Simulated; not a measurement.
# Ir2Sb2Na2, r2SCAN: a self-consistent calculation at fixed positions

Program: an electronic-structure code (development build), plane waves with its own PAW datasets. The cell is a known structure type with other elements put in, at an estimated volume. It was generated, and needn't be a real material.

## Input

Lengths are in Å, energies in eV and positions fractional. Keys for the starting density, mixing and convergence are left out.

```yaml
crystal:
  lattice:
    - [1.971419, 3.414596, 0.0]
    - [-1.971419, 3.414596, 0.0]
    - [0.0, 0.0, 11.554529]
  atoms:
    - { symbol: Ir, position: [0.0, 0.0, 0.35787] }
    - { symbol: Ir, position: [0.0, 0.0, 0.85787] }
    - { symbol: Sb, position: [0.33333, 0.33334, 0.4737] }
    - { symbol: Sb, position: [0.66667, 0.66666, 0.9737] }
    - { symbol: Na, position: [0.66667, 0.66666, 0.6437] }
    - { symbol: Na, position: [0.33333, 0.33334, 0.1437] }
kpoints:
  mp_grid: { grid: [5, 5, 2], shift: [0.0, 0.0, 0.5] }
magnetization:
  spin_polarized: false
scf:
  occupations: { method: fermi_dirac }
  lower_state_search: "off"
hamiltonian:
  pseudopotentials: { kind: paw }
  xc: r2scan
basis:
  ecutwfc: 500
```

## Result

- Free energy: -39871.5714 eV per cell, -6645.2619 eV per atom (its zero depends on the PAW datasets)
- Energy extrapolated to zero smearing: -39871.5013 eV per cell
- Valence electrons: 82
- k-points at the start of the run: 5
- Spin: not polarised

Electrons near each atom are the smooth valence density's integral over a sphere (radii in Å: Ir 1.40, Sb 1.40, Na 1.40). The spheres may overlap, only waves up to 11 Å⁻¹ are summed, and the values aren't ionic charges.

| Atom | Electrons |
|---|---|
| Ir 1 | 15.86 |
| Ir 2 | 15.86 |
| Sb 3 | 13.22 |
| Sb 4 | 13.22 |
| Na 5 | 8.27 |
| Na 6 | 8.27 |

Long-wave Fourier components of the smooth valence density, as its integral over the cell times exp(-iG·r), in electrons:

| h k l | d, Å | Re | Im |
|---|---|---|---|
| 0 0 2 | 5.777 | 14.0 | 21.3 |
| 1 0 0 | 3.415 | 5.65 | 0.00 |
| 0 1 0 | 3.415 | 5.65 | 0.00 |
| 1 1 0 | 3.415 | 5.65 | 0.00 |
| 1 0 1 | 3.275 | -12.0 | 8.90 |
| 1 0 -1 | 3.275 | 12.0 | 8.90 |
| 1 1 1 | 3.275 | 12.0 | -8.90 |
| 1 1 -1 | 3.275 | -12.0 | -8.90 |
| 0 1 1 | 3.275 | -12.0 | 8.90 |
| 0 1 -1 | 3.275 | 12.0 | 8.90 |
| 1 0 2 | 2.939 | -10.7 | 22.7 |
| 1 0 -2 | 2.939 | -10.7 | -22.7 |
| 0 1 2 | 2.939 | -10.7 | 22.7 |
| 0 1 -2 | 2.939 | -10.7 | -22.7 |

This state isn't known to be the ground state.
